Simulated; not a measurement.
# Tm4As4, PBE: a self-consistent calculation at fixed positions

Program: an electronic-structure code (development build), plane waves with its own PAW datasets. The cell is strained, with displaced atoms. It was generated, and needn't be a real material.

## Input

Lengths are in Å, energies in eV and positions fractional. Keys for the starting density, mixing and convergence are left out.

```yaml
crystal:
  lattice:
    - [-2.933199, 0.000828, 2.903525]
    - [3.026656, -6.005812, 2.995326]
    - [2.906686, 5.887499, 2.878669]
  atoms:
    - { symbol: Tm, position: [0.010395, 0.998747, 0.022048] }
    - { symbol: Tm, position: [0.969707, 0.476284, 0.508013] }
    - { symbol: Tm, position: [0.479598, 0.972977, 0.507405] }
    - { symbol: Tm, position: [0.558116, 0.497347, 0.973761] }
    - { symbol: As, position: [0.016923, 0.23084, 0.759293] }
    - { symbol: As, position: [0.981191, 0.775819, 0.263891] }
    - { symbol: As, position: [0.496915, 0.228157, 0.229481] }
    - { symbol: As, position: [0.498171, 0.723391, 0.75345] }
kpoints:
  mp_grid: { grid: [4, 3, 3], shift: [0.0, 0.0, 0.0] }
magnetization:
  spin_polarized: false
scf:
  occupations: { method: fermi_dirac }
  lower_state_search: "off"
hamiltonian:
  pseudopotentials: { kind: paw }
  xc: pbe
basis:
  ecutwfc: 420
```

## Result

- Free energy: -71079.0518 eV per cell, -8884.8815 eV per atom (its zero depends on the PAW datasets)
- Energy extrapolated to zero smearing: -71078.3097 eV per cell
- Valence electrons: 152
- k-points at the start of the run: 19
- Spin: not polarised

Electrons near each atom are the smooth valence density's integral over a sphere (radii in Å: Tm 1.40, As 1.40). The spheres may overlap, only waves up to 11 Å⁻¹ are summed, and the values aren't ionic charges.

| Atom | Electrons |
|---|---|
| Tm 1 | 20.89 |
| Tm 2 | 20.80 |
| Tm 3 | 20.86 |
| Tm 4 | 20.84 |
| As 5 | 14.13 |
| As 6 | 14.14 |
| As 7 | 14.13 |
| As 8 | 14.21 |

Long-wave Fourier components of the smooth valence density, as its integral over the cell times exp(-iG·r), in electrons:

| h k l | d, Å | Re | Im |
|---|---|---|---|
| 0 1 0 | 6.924 | 3.45 | 0.11 |
| 0 0 1 | 6.742 | 1.25 | 2.71 |
| 0 1 -1 | 5.945 | 0.09 | 6.92 |
| 0 1 1 | 4.173 | 0.35 | -13.4 |
| 1 0 0 | 4.127 | 0.83 | 6.25 |
| 0 2 -1 | 3.620 | -6.38 | -12.9 |
| 1 -1 0 | 3.558 | 4.84 | -7.57 |
| 0 1 -2 | 3.542 | 1.32 | 10.2 |
| 1 0 -1 | 3.533 | -1.86 | 8.69 |
| 1 1 0 | 3.532 | 1.59 | -17.6 |
| 1 0 1 | 3.507 | 0.51 | -1.33 |
| 0 2 0 | 3.462 | 23.8 | 5.73 |
| 1 -1 1 | 3.390 | 23.5 | -6.00 |
| 1 1 -1 | 3.390 | 19.3 | 1.42 |

This state isn't known to be the ground state.
